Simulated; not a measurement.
# C4N8Hg4, r2SCAN: a self-consistent calculation at fixed positions

Program: an electronic-structure code (development build), plane waves with its own PAW datasets. The cell is disordered. It was generated, and needn't be a real material.

## Input

Lengths are in Å, energies in eV and positions fractional. Keys for the starting density, mixing and convergence are left out.

```yaml
crystal:
  lattice:
    - [7.480426, 0.422536, -1.160313]
    - [-1.57515, 5.633741, 0.047024]
    - [0.826353, 0.371235, 6.153427]
  atoms:
    - { symbol: C, position: [0.965734, 0.587219, 0.966823] }
    - { symbol: C, position: [0.802462, 0.854187, 0.220694] }
    - { symbol: C, position: [0.828708, 0.148732, 0.952656] }
    - { symbol: C, position: [0.986364, 0.36049, 0.665929] }
    - { symbol: "N", position: [0.565297, 0.538189, 0.13144] }
    - { symbol: "N", position: [0.49628, 0.33897, 0.765621] }
    - { symbol: "N", position: [0.97508, 0.611923, 0.376812] }
    - { symbol: "N", position: [0.220267, 0.483251, 0.263688] }
    - { symbol: "N", position: [0.457136, 0.772242, 0.362618] }
    - { symbol: "N", position: [0.245314, 0.253429, 0.558927] }
    - { symbol: "N", position: [0.525211, 0.079313, 0.030228] }
    - { symbol: "N", position: [0.072956, 0.969184, 0.765939] }
    - { symbol: Hg, position: [0.324017, 0.697217, 0.83157] }
    - { symbol: Hg, position: [0.730145, 0.747166, 0.654568] }
    - { symbol: Hg, position: [0.181109, 0.007893, 0.188104] }
    - { symbol: Hg, position: [0.67465, 0.225748, 0.417759] }
kpoints:
  mp_grid: { grid: [3, 3, 3], shift: [0.5, 0.0, 0.0] }
magnetization:
  spin_polarized: false
scf:
  occupations: { method: fermi_dirac, width: 0.0752 }
  lower_state_search: "off"
hamiltonian:
  pseudopotentials: { kind: paw }
  xc: r2scan
basis:
  ecutwfc: 500
```

## Result

- Free energy: -59336.7864 eV per cell, -3708.5491 eV per atom (its zero depends on the PAW datasets)
- Energy extrapolated to zero smearing: -59336.6894 eV per cell
- Valence electrons: 136
- k-points at the start of the run: 14
- Spin: not polarised

Electrons near each atom are the smooth valence density's integral over a sphere (radii in Å: C 1.06, N 1.02, Hg 1.40). The spheres may overlap, only waves up to 11 Å⁻¹ are summed, and the values aren't ionic charges.

| Atom | Electrons |
|---|---|
| C 1 | 2.90 |
| C 2 | 2.92 |
| C 3 | 2.90 |
| C 4 | 2.92 |
| N 5 | 4.11 |
| N 6 | 4.16 |
| N 7 | 4.19 |
| N 8 | 4.10 |
| N 9 | 4.15 |
| N 10 | 4.13 |
| N 11 | 4.17 |
| N 12 | 4.17 |
| Hg 13 | 18.28 |
| Hg 14 | 18.33 |
| Hg 15 | 18.28 |
| Hg 16 | 18.30 |

Long-wave Fourier components of the smooth valence density, as the integral over the cell of the density times exp(-iG·r), in electrons:

| h k l | d, Å | Re | Im |
|---|---|---|---|
| 1 0 0 | 7.407 | -9.47 | -0.27 |
| 0 0 1 | 6.217 | -6.78 | 1.57 |
| 0 1 0 | 5.713 | 7.28 | 13.2 |
| 1 -1 0 | 5.077 | -0.64 | -5.61 |
| 1 0 -1 | 4.788 | 7.39 | -19.4 |
| 1 0 1 | 4.736 | -2.81 | -29.9 |
| 0 1 1 | 4.264 | -15.2 | -3.71 |
| 0 1 -1 | 4.152 | 25.5 | 23.4 |
| 1 1 0 | 4.120 | 13.0 | -3.80 |
| 1 -1 -1 | 3.994 | 15.8 | -6.43 |
| 1 -1 1 | 3.873 | -18.3 | 6.67 |
| 2 0 0 | 3.703 | -27.2 | -14.6 |
| 2 -1 0 | 3.462 | 9.91 | -7.00 |
| 1 1 1 | 3.455 | 9.52 | -11.7 |

This state isn't known to be the ground state.
